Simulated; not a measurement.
# HoCo5, PBE: a self-consistent calculation at fixed positions

Program: an electronic-structure code (development build), plane waves with its own PAW datasets. The cell is a known structure type with other elements put in, then strained and with its atoms displaced. It was generated, and needn't be a real material.

## Input

Lengths are in Å, energies in eV and positions fractional. Keys for the starting density, mixing and convergence are left out.

```yaml
crystal:
  lattice:
    - [2.496642, 4.312246, 0.125351]
    - [-2.606089, 4.375435, 0.018805]
    - [0.08416, 0.065741, 3.798794]
  atoms:
    - { symbol: Ho, position: [0.999509, 0.95137, 0.022388] }
    - { symbol: Co, position: [0.498479, 0.551618, 0.45522] }
    - { symbol: Co, position: [0.552816, 0.97598, 0.557745] }
    - { symbol: Co, position: [0.004862, 0.490867, 0.450135] }
    - { symbol: Co, position: [0.307048, 0.354766, 0.979747] }
    - { symbol: Co, position: [0.645714, 0.664233, 0.991343] }
kpoints:
  mp_grid: { grid: [4, 4, 5], shift: [0.0, 0.0, 0.0] }
magnetization:
  spin_polarized: false
scf:
  occupations: { method: fermi_dirac }
  lower_state_search: "off"
hamiltonian:
  pseudopotentials: { kind: paw }
  xc: pbe
basis:
  ecutwfc: 420
```

## Result

- Free energy: -36946.0863 eV per cell, -6157.6810 eV per atom (its zero depends on the PAW datasets)
- Energy extrapolated to zero smearing: -36945.5722 eV per cell
- Valence electrons: 106
- k-points at the start of the run: 42
- Spin: not polarised

Electrons near each atom are the smooth valence density's integral over a sphere (radii in Å: Ho 1.40, Co 1.39). The spheres may overlap, only waves up to 11 Å⁻¹ are summed, and the values aren't ionic charges.

| Atom | Electrons |
|---|---|
| Ho 1 | 19.06 |
| Co 2 | 17.12 |
| Co 3 | 16.90 |
| Co 4 | 17.00 |
| Co 5 | 16.91 |
| Co 6 | 17.27 |

Long-wave Fourier components of the smooth valence density, as its integral over the cell times exp(-iG·r), in electrons:

| h k l | d, Å | Re | Im |
|---|---|---|---|
| 0 1 0 | 4.447 | -14.6 | 12.1 |
| 1 0 0 | 4.347 | -11.2 | 2.13 |
| 1 1 0 | 4.341 | -12.3 | 1.62 |
| 0 0 1 | 3.795 | 3.54 | -2.89 |
| 1 0 1 | 2.939 | 11.8 | -12.4 |
| 0 1 -1 | 2.916 | 8.82 | -8.39 |
| 1 1 1 | 2.907 | 11.3 | -1.75 |
| 0 1 1 | 2.858 | 11.6 | 8.26 |
| 1 1 -1 | 2.809 | 15.1 | 11.3 |
| 1 0 -1 | 2.784 | 12.6 | 2.32 |
| 1 -1 0 | 2.549 | 22.9 | 11.2 |
| 1 2 0 | 2.545 | 23.1 | 15.6 |
| 2 1 0 | 2.489 | 20.8 | 6.85 |
| 0 2 0 | 2.224 | 29.6 | 4.96 |

This state isn't known to be the ground state.
